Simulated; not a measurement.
# H4O4Pb4Cs4, r2SCAN: a self-consistent calculation at fixed positions

Program: an electronic-structure code (development build), plane waves with its own PAW datasets. The cell is a known structure type with other elements put in, at an estimated volume. It was generated, and needn't be a real material.

## Input

Lengths are in Å, energies in eV and positions fractional. Keys for the starting density, mixing and convergence are left out.

```yaml
crystal:
  lattice:
    - [7.9603, 0.0, 0.0]
    - [0.0, 4.403181, 0.0]
    - [0.0, 0.0, 10.793501]
  atoms:
    - { symbol: H, position: [0.2985, 0.25, 0.3863] }
    - { symbol: H, position: [0.2015, 0.75, 0.8863] }
    - { symbol: H, position: [0.7985, 0.25, 0.1137] }
    - { symbol: H, position: [0.7015, 0.75, 0.6137] }
    - { symbol: O, position: [0.379, 0.25, 0.4617] }
    - { symbol: O, position: [0.121, 0.75, 0.9617] }
    - { symbol: O, position: [0.879, 0.25, 0.0383] }
    - { symbol: O, position: [0.621, 0.75, 0.5383] }
    - { symbol: Pb, position: [0.1941, 0.25, 0.0832] }
    - { symbol: Pb, position: [0.3059, 0.75, 0.5832] }
    - { symbol: Pb, position: [0.6941, 0.25, 0.4168] }
    - { symbol: Pb, position: [0.8059, 0.75, 0.9168] }
    - { symbol: Cs, position: [0.0536, 0.75, 0.32] }
    - { symbol: Cs, position: [0.4464, 0.25, 0.82] }
    - { symbol: Cs, position: [0.5536, 0.75, 0.18] }
    - { symbol: Cs, position: [0.9464, 0.25, 0.68] }
kpoints:
  mp_grid: { grid: [3, 4, 2], shift: [0.5, 0.5, 0.5] }
magnetization:
  spin_polarized: false
scf:
  occupations: { method: fermi_dirac }
  lower_state_search: "off"
hamiltonian:
  pseudopotentials: { kind: paw }
  xc: r2scan
basis:
  ecutwfc: 500
```

## Result

- Free energy: -72761.0108 eV per cell, -4547.5632 eV per atom (its zero depends on the PAW datasets)
- Energy extrapolated to zero smearing: -72760.8790 eV per cell
- Valence electrons: 120
- k-points at the start of the run: 4
- Spin: not polarised

Electrons near each atom are the smooth valence density's integral over a sphere (radii in Å: H 0.66, O 0.95, Pb 1.40, Cs 1.40). The spheres may overlap, only waves up to 11 Å⁻¹ are summed, and the values aren't ionic charges.

| Atom | Electrons |
|---|---|
| H 1 | 0.91 |
| H 2 | 0.91 |
| H 3 | 0.91 |
| H 4 | 0.91 |
| O 5 | 5.68 |
| O 6 | 5.68 |
| O 7 | 5.68 |
| O 8 | 5.68 |
| Pb 9 | 11.94 |
| Pb 10 | 11.94 |
| Pb 11 | 11.94 |
| Pb 12 | 11.94 |
| Cs 13 | 6.72 |
| Cs 14 | 6.72 |
| Cs 15 | 6.72 |
| Cs 16 | 6.72 |

Long-wave Fourier components of the smooth valence density, as its integral over the cell times exp(-iG·r), in electrons:

| h k l | d, Å | Re | Im |
|---|---|---|---|
| 1 0 1 | 6.406 | 20.1 | 0.00 |
| 1 0 -1 | 6.406 | 20.1 | 0.00 |
| 0 0 2 | 5.397 | 27.1 | 0.00 |
| 1 0 2 | 4.467 | -18.3 | 0.00 |
| 1 0 -2 | 4.467 | 18.3 | 0.00 |
| 0 1 1 | 4.077 | -9.23 | 0.00 |
| 0 1 -1 | 4.077 | 9.23 | 0.00 |
| 2 0 0 | 3.980 | -16.0 | 0.00 |
| 2 0 1 | 3.734 | -15.7 | 0.00 |
| 2 0 -1 | 3.734 | 15.7 | 0.00 |
| 1 1 1 | 3.629 | -16.3 | 0.00 |
| 1 1 -1 | 3.629 | -16.3 | 0.00 |
| 1 -1 1 | 3.629 | 16.3 | 0.00 |
| 1 -1 -1 | 3.629 | 16.3 | 0.00 |

This state isn't known to be the ground state.
